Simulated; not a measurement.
# SnHfPd, a composed functional: a self-consistent calculation at fixed positions

Program: an electronic-structure code (development build), plane waves with its own PAW datasets. The cell matches entry 1527754 of the Crystallography Open Database, at 1.031 times its volume per atom.

## Input

Lengths are in Å, energies in eV and positions fractional. Keys for the starting density, mixing and convergence are left out.

```yaml
crystal:
  lattice:
    - [0.0, 3.182079, 3.182079]
    - [3.182079, 0.0, 3.182079]
    - [3.182079, 3.182079, 0.0]
  atoms:
    - { symbol: Sn, position: [0.5, 0.5, 0.5] }
    - { symbol: Hf, position: [0.0, 0.0, 0.0] }
    - { symbol: Pd, position: [0.25, 0.25, 0.25] }
kpoints:
  mp_grid: { grid: [5, 5, 5], shift: [0.0, 0.0, 0.0] }
magnetization:
  spin_polarized: false
scf:
  occupations: { method: fermi_dirac, width: 0.1188 }
  lower_state_search: "off"
hamiltonian:
  pseudopotentials: { kind: paw }
  xc: { exchange: r2scan, correlation: pbe }
basis:
  ecutwfc: 500
```

## Result

- Free energy: -28756.6493 eV per cell, -9585.5498 eV per atom (its zero depends on the PAW datasets)
- Energy extrapolated to zero smearing: -28756.6451 eV per cell
- Valence electrons: 58
- k-points at the start of the run: 10
- Spin: not polarised

Electrons near each atom are the smooth valence density's integral over a sphere (radii in Å: Sn 1.40, Hf 1.40, Pd 1.40). The spheres may overlap, only waves up to 11 Å⁻¹ are summed, and the values aren't ionic charges.

| Atom | Electrons |
|---|---|
| Sn 1 | 12.41 |
| Hf 2 | 23.83 |
| Pd 3 | 17.62 |

Long-wave Fourier components of the smooth valence density, as its integral over the cell times exp(-iG·r), in electrons:

| h k l | d, Å | Re | Im |
|---|---|---|---|
| 0 0 1 | 3.674 | 9.89 | -13.4 |
| 0 1 0 | 3.674 | 9.89 | -13.4 |
| 1 0 0 | 3.674 | 9.89 | -13.4 |
| 1 1 1 | 3.674 | 9.89 | 13.4 |
| 0 1 1 | 3.182 | 14.3 | 0.00 |
| 1 0 1 | 3.182 | 14.3 | 0.00 |
| 1 1 0 | 3.182 | 14.3 | 0.00 |
| 0 1 -1 | 2.250 | 28.4 | 0.00 |
| 1 0 -1 | 2.250 | 28.4 | 0.00 |
| 1 1 2 | 2.250 | 28.4 | 0.00 |
| 1 2 1 | 2.250 | 28.4 | 0.00 |
| 1 -1 0 | 2.250 | 28.4 | 0.00 |
| 2 1 1 | 2.250 | 28.4 | 0.00 |
| 0 1 2 | 1.919 | 6.66 | 6.78 |

This state isn't known to be the ground state.
